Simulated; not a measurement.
# K2O4Cu2C, PBE: a self-consistent calculation at fixed positions

Program: an electronic-structure code (development build), plane waves with its own PAW datasets. The cell is a crystal's, with a point defect. It was generated, and needn't be a real material.

## Input

Lengths are in Å, energies in eV and positions fractional. Keys for the starting density, mixing and convergence are left out.

```yaml
crystal:
  lattice:
    - [4.887341, 2.800548, 0.038665]
    - [-1.633112, 2.807473, 0.00613]
    - [0.031373, -1.840752, 5.908904]
  atoms:
    - { symbol: K, position: [0.994886, 0.986102, 0.010252] }
    - { symbol: K, position: [0.500267, 0.498915, 0.002784] }
    - { symbol: O, position: [0.119908, 0.360949, 0.711265] }
    - { symbol: O, position: [0.624504, 0.882459, 0.728319] }
    - { symbol: O, position: [0.387391, 0.119705, 0.281248] }
    - { symbol: O, position: [0.892798, 0.642781, 0.284907] }
    - { symbol: Cu, position: [0.266853, 0.762581, 0.508621] }
    - { symbol: Cu, position: [0.759322, 0.238755, 0.490679] }
    - { symbol: C, position: [0.593976, 0.750531, 0.41929] }
kpoints:
  mp_grid: { grid: [3, 6, 3], shift: [0.5, 0.5, 0.0] }
magnetization:
  spin_polarized: false
scf:
  occupations: { method: fermi_dirac }
  lower_state_search: "off"
hamiltonian:
  pseudopotentials: { kind: paw }
  xc: pbe
basis:
  ecutwfc: 420
```

## Result

- Free energy: -18836.4207 eV per cell, -2092.9356 eV per atom (its zero depends on the PAW datasets)
- Energy extrapolated to zero smearing: -18836.3199 eV per cell
- Valence electrons: 84
- k-points at the start of the run: 27
- Spin: not polarised

Electrons near each atom are the smooth valence density's integral over a sphere (radii in Å: K 1.40, O 0.95, Cu 1.40, C 1.06). The spheres may overlap, only waves up to 11 Å⁻¹ are summed, and the values aren't ionic charges.

| Atom | Electrons |
|---|---|
| K 1 | 8.03 |
| K 2 | 8.06 |
| O 3 | 5.48 |
| O 4 | 5.51 |
| O 5 | 5.48 |
| O 6 | 5.50 |
| Cu 7 | 18.43 |
| Cu 8 | 19.00 |
| C 9 | 3.65 |

Long-wave Fourier components of the smooth valence density, as its integral over the cell times exp(-iG·r), in electrons:

| h k l | d, Å | Re | Im |
|---|---|---|---|
| 0 0 1 | 5.918 | -27.3 | -2.22 |
| 1 0 0 | 5.575 | -3.26 | 2.08 |
| 1 0 -1 | 4.384 | -0.04 | -1.64 |
| 1 0 1 | 3.795 | 4.48 | -0.20 |
| 0 1 0 | 3.135 | 3.07 | 2.62 |
| 0 1 -1 | 3.129 | -2.33 | -0.96 |
| 0 0 2 | 2.959 | 23.3 | 1.49 |
| 2 0 0 | 2.787 | -15.4 | 2.88 |
| 1 -1 0 | 2.785 | -17.7 | 3.55 |
| 1 0 -2 | 2.784 | 3.20 | 2.60 |
| 1 1 -1 | 2.767 | -14.8 | 4.28 |
| 1 -1 1 | 2.692 | 20.3 | -4.06 |
| 1 1 0 | 2.683 | 19.0 | -2.57 |
| 2 0 -1 | 2.674 | 20.0 | -0.88 |

This state isn't known to be the ground state.
